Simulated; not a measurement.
# O4Cu2Na6, r2SCAN: a self-consistent calculation at fixed positions

Program: an electronic-structure code (development build), plane waves with its own PAW datasets. The cell is a known structure type with other elements put in, at an estimated volume. It was generated, and needn't be a real material.

## Input

Lengths are in Å, energies in eV and positions fractional. Keys for the starting density, mixing and convergence are left out.

```yaml
crystal:
  lattice:
    - [0.0, 0.0, 5.772936]
    - [5.324363, 0.0, 0.0]
    - [2.662182, 5.314611, -2.886468]
  atoms:
    - { symbol: O, position: [0.135, 0.135, 0.27] }
    - { symbol: O, position: [0.865, 0.865, 0.73] }
    - { symbol: O, position: [0.365, 0.405, 0.73] }
    - { symbol: O, position: [0.635, 0.595, 0.27] }
    - { symbol: Cu, position: [0.0, 0.0, 0.0] }
    - { symbol: Cu, position: [0.5, 0.0, 0.0] }
    - { symbol: Na, position: [0.49, 0.76, 0.48] }
    - { symbol: Na, position: [0.01, 0.24, 0.52] }
    - { symbol: Na, position: [0.51, 0.24, 0.52] }
    - { symbol: Na, position: [0.99, 0.76, 0.48] }
    - { symbol: Na, position: [0.25, 0.5, 0.0] }
    - { symbol: Na, position: [0.75, 0.5, 0.0] }
kpoints:
  mp_grid: { grid: [4, 4, 4], shift: [0.0, 0.0, 0.0] }
magnetization:
  spin_polarized: false
scf:
  occupations: { method: tetrahedron }
  lower_state_search: "off"
hamiltonian:
  pseudopotentials: { kind: paw }
  xc: r2scan
basis:
  ecutwfc: 500
```

## Result

- Free energy: -24472.2647 eV per cell, -2039.3554 eV per atom (its zero depends on the PAW datasets)
- Valence electrons: 116
- k-points at the start of the run: 18
- Spin: not polarised

Electrons near each atom are the smooth valence density's integral over a sphere (radii in Å: O 0.95, Cu 1.40, Na 1.40). The spheres may overlap, only waves up to 11 Å⁻¹ are summed, and the values aren't ionic charges.

| Atom | Electrons |
|---|---|
| O 1 | 5.63 |
| O 2 | 5.63 |
| O 3 | 5.63 |
| O 4 | 5.63 |
| Cu 5 | 18.51 |
| Cu 6 | 18.51 |
| Na 7 | 8.51 |
| Na 8 | 8.51 |
| Na 9 | 8.51 |
| Na 10 | 8.51 |
| Na 11 | 8.49 |
| Na 12 | 8.49 |

Long-wave Fourier components of the smooth valence density, as its integral over the cell times exp(-iG·r), in electrons:

| h k l | d, Å | Re | Im |
|---|---|---|---|
| 0 0 1 | 5.315 | 16.1 | 0.00 |
| 0 1 0 | 4.761 | 18.4 | 0.00 |
| 0 1 1 | 4.761 | 18.4 | 0.00 |
| 1 1 1 | 3.151 | -18.8 | 0.00 |
| 1 -1 -2 | 3.151 | -18.8 | 0.00 |
| 1 1 -1 | 3.151 | 18.8 | 0.00 |
| 1 -1 0 | 3.151 | 18.8 | 0.00 |
| 0 1 2 | 2.950 | 12.5 | 0.00 |
| 0 1 -1 | 2.950 | 12.5 | 0.00 |
| 2 0 -1 | 2.886 | 6.81 | 0.00 |
| 0 2 1 | 2.662 | 49.5 | 0.00 |
| 0 0 2 | 2.657 | 48.6 | 0.00 |
| 2 0 0 | 2.537 | 36.8 | 0.00 |
| 2 0 -2 | 2.537 | 36.8 | 0.00 |

This state isn't known to be the ground state.
